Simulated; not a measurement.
# Cu4CdYbMnF6Rh, PBE: a self-consistent calculation at fixed positions

Program: an electronic-structure code (development build), plane waves with its own PAW datasets. The cell is a stack of two films. It was generated, and needn't be a real material.

## Input

Lengths are in Å, energies in eV and positions fractional. Keys for the starting density, mixing and convergence are left out.

```yaml
crystal:
  lattice:
    - [5.287108, 0.082038, 0.066271]
    - [2.495595, 4.180548, -0.082081]
    - [0.112516, -0.227468, 9.519025]
  atoms:
    - { symbol: Cu, position: [0.756944, 0.733798, 0.08654] }
    - { symbol: Cu, position: [0.794497, 0.242766, 0.075024] }
    - { symbol: Cu, position: [0.354759, 0.712068, 0.08082] }
    - { symbol: Cu, position: [0.016258, 0.875918, 0.289429] }
    - { symbol: Cd, position: [0.64463, 0.584976, 0.351426] }
    - { symbol: Yb, position: [0.283733, 0.213012, 0.255147] }
    - { symbol: Mn, position: [0.930114, 0.668094, 0.762489] }
    - { symbol: F, position: [0.036209, 0.49396, 0.585549] }
    - { symbol: F, position: [0.190364, 0.920351, 0.712518] }
    - { symbol: F, position: [0.211836, 0.397596, 0.873872] }
    - { symbol: F, position: [0.732624, 0.996472, 0.931363] }
    - { symbol: F, position: [0.699163, 0.472429, 0.827977] }
    - { symbol: F, position: [0.608914, 0.002934, 0.640066] }
    - { symbol: Rh, position: [0.284521, 0.011034, 0.517142] }
kpoints:
  mp_grid: { grid: [4, 4, 2], shift: [0.0, 0.0, 0.5] }
magnetization:
  spin_polarized: false
scf:
  occupations: { method: fermi_dirac }
  lower_state_search: "off"
hamiltonian:
  pseudopotentials: { kind: paw }
  xc: pbe
basis:
  ecutwfc: 420
```

## Result

- Free energy: -63695.0212 eV per cell, -4549.6444 eV per atom (its zero depends on the PAW datasets)
- Energy extrapolated to zero smearing: -63694.7522 eV per cell
- Valence electrons: 194
- k-points at the start of the run: 16
- Spin: not polarised

Electrons near each atom are the smooth valence density's integral over a sphere (radii in Å: Cu 1.40, Cd 1.40, Yb 1.40, Mn 1.40, F 0.96, Rh 1.40). The spheres may overlap, only waves up to 11 Å⁻¹ are summed, and the values aren't ionic charges.

| Atom | Electrons |
|---|---|
| Cu 1 | 18.88 |
| Cu 2 | 18.79 |
| Cu 3 | 18.65 |
| Cu 4 | 18.50 |
| Cd 5 | 18.91 |
| Yb 6 | 22.22 |
| Mn 7 | 15.13 |
| F 8 | 6.72 |
| F 9 | 6.63 |
| F 10 | 6.67 |
| F 11 | 6.72 |
| F 12 | 6.60 |
| F 13 | 6.66 |
| Rh 14 | 16.22 |

Long-wave Fourier components of the smooth valence density, as its integral over the cell times exp(-iG·r), in electrons:

| h k l | d, Å | Re | Im |
|---|---|---|---|
| 0 0 1 | 9.507 | 19.1 | -37.5 |
| 0 0 2 | 4.753 | -15.6 | -16.8 |
| 1 0 0 | 4.494 | 7.85 | 6.22 |
| 1 1 0 | 4.416 | -12.2 | -18.0 |
| 1 0 1 | 4.140 | -6.41 | 36.9 |
| 0 1 0 | 4.137 | 5.32 | 24.2 |
| 1 1 -1 | 4.018 | 31.0 | 26.7 |
| 1 1 1 | 3.992 | 2.09 | -1.38 |
| 1 0 -1 | 3.990 | 3.15 | 17.6 |
| 0 1 -1 | 3.867 | -11.5 | 10.5 |
| 0 1 1 | 3.724 | -13.8 | -1.79 |
| 1 0 2 | 3.346 | -19.2 | 15.3 |
| 1 1 -2 | 3.249 | 16.7 | -16.3 |
| 1 1 2 | 3.222 | 9.06 | -17.1 |

This state isn't known to be the ground state.
